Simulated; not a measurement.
# Ce2Pt2Si4, BLYP with spin-orbit coupling: a self-consistent calculation at fixed positions

Program: an electronic-structure code (development build), plane waves with its own PAW datasets. The cell is strained, with displaced atoms. It was generated, and needn't be a real material.

## Input

Lengths are in Å, energies in eV and positions fractional. Keys for the starting density, mixing and convergence are left out.

```yaml
crystal:
  lattice:
    - [4.232393, -0.027883, -0.020547]
    - [2.170551, -8.337087, 0.067448]
    - [0.020307, 0.039405, -4.206724]
  atoms:
    - { symbol: Ce, position: [0.105308, 0.787547, 0.759211] }
    - { symbol: Ce, position: [0.889736, 0.206765, 0.254318] }
    - { symbol: Pt, position: [0.306525, 0.366019, 0.745949] }
    - { symbol: Pt, position: [0.688029, 0.635194, 0.236181] }
    - { symbol: Si, position: [0.744317, 0.502167, 0.743259] }
    - { symbol: Si, position: [0.2466, 0.495302, 0.255333] }
    - { symbol: Si, position: [0.453993, 0.094207, 0.747157] }
    - { symbol: Si, position: [0.552393, 0.916271, 0.248979] }
kpoints:
  mp_grid: { grid: [5, 2, 4], shift: [0.0, 0.0, 0.0] }
magnetization:
  noncollinear: true
  spin_orbit: true
scf:
  occupations: { method: fermi_dirac }
hamiltonian:
  pseudopotentials: { kind: paw_fr }
  xc: blyp
basis:
  ecutwfc: 420
```

## Result

- Free energy: -40933.6682 eV per cell, -5116.7085 eV per atom (its zero depends on the PAW datasets)
- Energy extrapolated to zero smearing: -40933.4858 eV per cell
- Valence electrons: 76
- k-points at the start of the run: 22
- Spin: spinor wavefunctions, with every site's spin moment under 0.01 μB

Electrons near each atom are the smooth valence density's integral over a sphere (radii in Å: Ce 1.40, Pt 1.40, Si 1.40). The spheres may overlap, only waves up to 11 Å⁻¹ are summed, and the values aren't ionic charges.

| Atom | Electrons |
|---|---|
| Ce 1 | 9.36 |
| Ce 2 | 9.37 |
| Pt 3 | 17.58 |
| Pt 4 | 17.52 |
| Si 5 | 3.99 |
| Si 6 | 3.99 |
| Si 7 | 3.64 |
| Si 8 | 3.55 |

Long-wave Fourier components of the smooth valence density, as its integral over the cell times exp(-iG·r), in electrons:

| h k l | d, Å | Re | Im |
|---|---|---|---|
| 0 1 0 | 8.322 | -18.0 | -0.07 |
| 0 0 1 | 4.206 | 0.88 | 0.02 |
| 0 2 0 | 4.161 | -9.60 | -0.49 |
| 1 1 0 | 4.114 | -5.30 | 0.43 |
| 1 0 0 | 4.088 | -3.01 | 0.09 |
| 0 1 -1 | 3.783 | -9.39 | 2.06 |
| 0 1 1 | 3.726 | 8.66 | 1.25 |
| 1 2 0 | 3.386 | 17.2 | 0.20 |
| 1 -1 0 | 3.343 | 16.1 | 0.46 |
| 0 2 -1 | 2.986 | 23.4 | -0.87 |
| 1 0 1 | 2.953 | 23.8 | 1.22 |
| 1 1 1 | 2.949 | -22.8 | -1.19 |
| 1 1 -1 | 2.934 | 22.3 | -0.50 |
| 0 2 1 | 2.931 | -23.6 | -1.12 |

This state isn't known to be the ground state. An open f shell has many self-consistent states, and a run often ends in a higher one.
